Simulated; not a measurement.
# Ag2Se4In2, a composed functional: a self-consistent calculation at fixed positions

Program: an electronic-structure code (development build), plane waves with its own PAW datasets. The cell is a known structure type with other elements put in, at an estimated volume. It was generated, and needn't be a real material.

## Input

Lengths are in Å, energies in eV and positions fractional. Keys for the starting density, mixing and convergence are left out.

```yaml
crystal:
  lattice:
    - [0.0, 6.196336, 0.0]
    - [6.196336, 0.0, 0.0]
    - [3.098168, 3.098168, -5.591891]
  atoms:
    - { symbol: Ag, position: [0.0, 0.0, 0.0] }
    - { symbol: Ag, position: [0.75, 0.25, 0.5] }
    - { symbol: Se, position: [0.375, 0.395, 0.75] }
    - { symbol: Se, position: [0.605, 0.125, 0.25] }
    - { symbol: Se, position: [0.875, 0.855, 0.75] }
    - { symbol: Se, position: [0.145, 0.625, 0.25] }
    - { symbol: In, position: [0.5, 0.5, 0.0] }
    - { symbol: In, position: [0.25, 0.75, 0.5] }
kpoints:
  mp_grid: { grid: [4, 4, 3], shift: [0.5, 0.5, 0.0] }
magnetization:
  spin_polarized: false
scf:
  occupations: { method: gaussian, width: 0.051 }
  lower_state_search: "off"
hamiltonian:
  pseudopotentials: { kind: paw }
  xc: { exchange: slater, correlation: lyp }
basis:
  ecutwfc: 420
```

## Result

- Free energy: -46981.4668 eV per cell, -5872.6833 eV per atom (its zero depends on the PAW datasets)
- Energy extrapolated to zero smearing: -46981.4668 eV per cell
- Valence electrons: 128
- k-points at the start of the run: 16
- Spin: not polarised

Electrons near each atom are the smooth valence density's integral over a sphere (radii in Å: Ag 1.40, Se 1.40, In 1.40). The spheres may overlap, only waves up to 11 Å⁻¹ are summed, and the values aren't ionic charges.

| Atom | Electrons |
|---|---|
| Ag 1 | 18.00 |
| Ag 2 | 18.00 |
| Se 3 | 15.08 |
| Se 4 | 15.08 |
| Se 5 | 15.08 |
| Se 6 | 15.08 |
| In 7 | 11.64 |
| In 8 | 11.64 |

Long-wave Fourier components of the smooth valence density, as its integral over the cell times exp(-iG·r), in electrons:

| h k l | d, Å | Re | Im |
|---|---|---|---|
| 0 1 0 | 5.420 | 3.48 | -3.48 |
| 0 1 1 | 5.420 | 3.48 | 3.48 |
| 1 0 0 | 5.420 | 3.48 | 3.48 |
| 1 0 1 | 5.420 | 3.48 | -3.48 |
| 1 1 0 | 3.449 | 44.3 | 46.8 |
| 1 1 2 | 3.449 | 44.3 | -46.8 |
| 1 -1 1 | 3.449 | 44.3 | 46.8 |
| 1 -1 -1 | 3.449 | 44.3 | -46.8 |
| 0 1 -1 | 3.194 | 7.32 | 7.32 |
| 1 0 -1 | 3.194 | 7.32 | -7.32 |
| 0 1 2 | 3.194 | 7.32 | -7.32 |
| 1 0 2 | 3.194 | 7.32 | 7.32 |
| 0 2 1 | 3.098 | -2.43 | 0.00 |
| 2 0 1 | 3.098 | -2.43 | 0.00 |

This state isn't known to be the ground state.
